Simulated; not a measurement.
# Si2Ru2Er, a composed functional +U: a self-consistent calculation at fixed positions

Program: an electronic-structure code (development build), plane waves with its own PAW datasets. The cell is strained, with displaced atoms. It was generated, and needn't be a real material.

## Input

Lengths are in Å, energies in eV and positions fractional. Keys for the starting density, mixing and convergence are left out.

```yaml
crystal:
  lattice:
    - [0.021744, 3.960334, -0.133312]
    - [4.096709, 0.021744, 0.035501]
    - [2.015962, 2.153507, -4.987844]
  atoms:
    - { symbol: Si, position: [0.416207, 0.420541, 0.24625] }
    - { symbol: Si, position: [0.578396, 0.675285, 0.748761] }
    - { symbol: Ru, position: [0.746327, 0.252535, 0.483284] }
    - { symbol: Ru, position: [0.258217, 0.780551, 0.493465] }
    - { symbol: Er, position: [0.006389, 0.980606, 0.008398] }
kpoints:
  mp_grid: { grid: [5, 5, 4], shift: [0.0, 0.5, 0.0] }
magnetization:
  spin_polarized: false
scf:
  occupations: { method: fermi_dirac }
hamiltonian:
  pseudopotentials: { kind: paw }
  xc:
    exchange: { pbe: { weight: 1.0, kappa: 0.644, mu: 0.188 } }
    correlation: lyp
  hubbard: { projectors: atomic, sites: [{ species: Er, l: f, u_eff: 6.07 }] }
basis:
  ecutwfc: 420
```

## Result

- Free energy: -24994.4107 eV per cell, -4998.8821 eV per atom (its zero depends on the PAW datasets)
- Energy extrapolated to zero smearing: -24994.3564 eV per cell
- Valence electrons: 62
- k-points at the start of the run: 51
- Spin: not polarised

Electrons near each atom are the smooth valence density's integral over a sphere (radii in Å: Si 1.40, Ru 1.40, Er 1.40). The spheres may overlap, only waves up to 11 Å⁻¹ are summed, and the values aren't ionic charges.

| Atom | Electrons |
|---|---|
| Si 1 | 4.21 |
| Si 2 | 4.10 |
| Ru 3 | 15.61 |
| Ru 4 | 15.58 |
| Er 5 | 20.20 |

Eigenvalues of the Hubbard occupation matrices (for one spin):

- Er 5 4f: 0.00 0.98 0.98 0.99 0.99 0.99 0.99

Long-wave Fourier components of the smooth valence density, as its integral over the cell times exp(-iG·r), in electrons:

| h k l | d, Å | Re | Im |
|---|---|---|---|
| 0 0 1 | 4.930 | -7.84 | -2.91 |
| 0 1 0 | 3.807 | 16.1 | 2.61 |
| 0 1 1 | 3.759 | 11.3 | 2.01 |
| 1 0 1 | 3.757 | 16.4 | -1.51 |
| 1 0 0 | 3.588 | 12.4 | -0.70 |
| 1 1 1 | 2.861 | -2.29 | 0.69 |
| 1 -1 0 | 2.828 | -2.66 | -3.31 |
| 1 0 2 | 2.615 | 12.7 | -2.10 |
| 0 1 -1 | 2.586 | 13.0 | 2.13 |
| 0 1 2 | 2.541 | 16.3 | 0.09 |
| 1 -1 1 | 2.519 | 28.1 | -0.29 |
| 1 1 2 | 2.514 | 28.4 | 0.25 |
| 0 0 2 | 2.465 | 26.8 | 0.91 |
| 1 0 -1 | 2.449 | 13.2 | 0.13 |

This state isn't known to be the ground state.
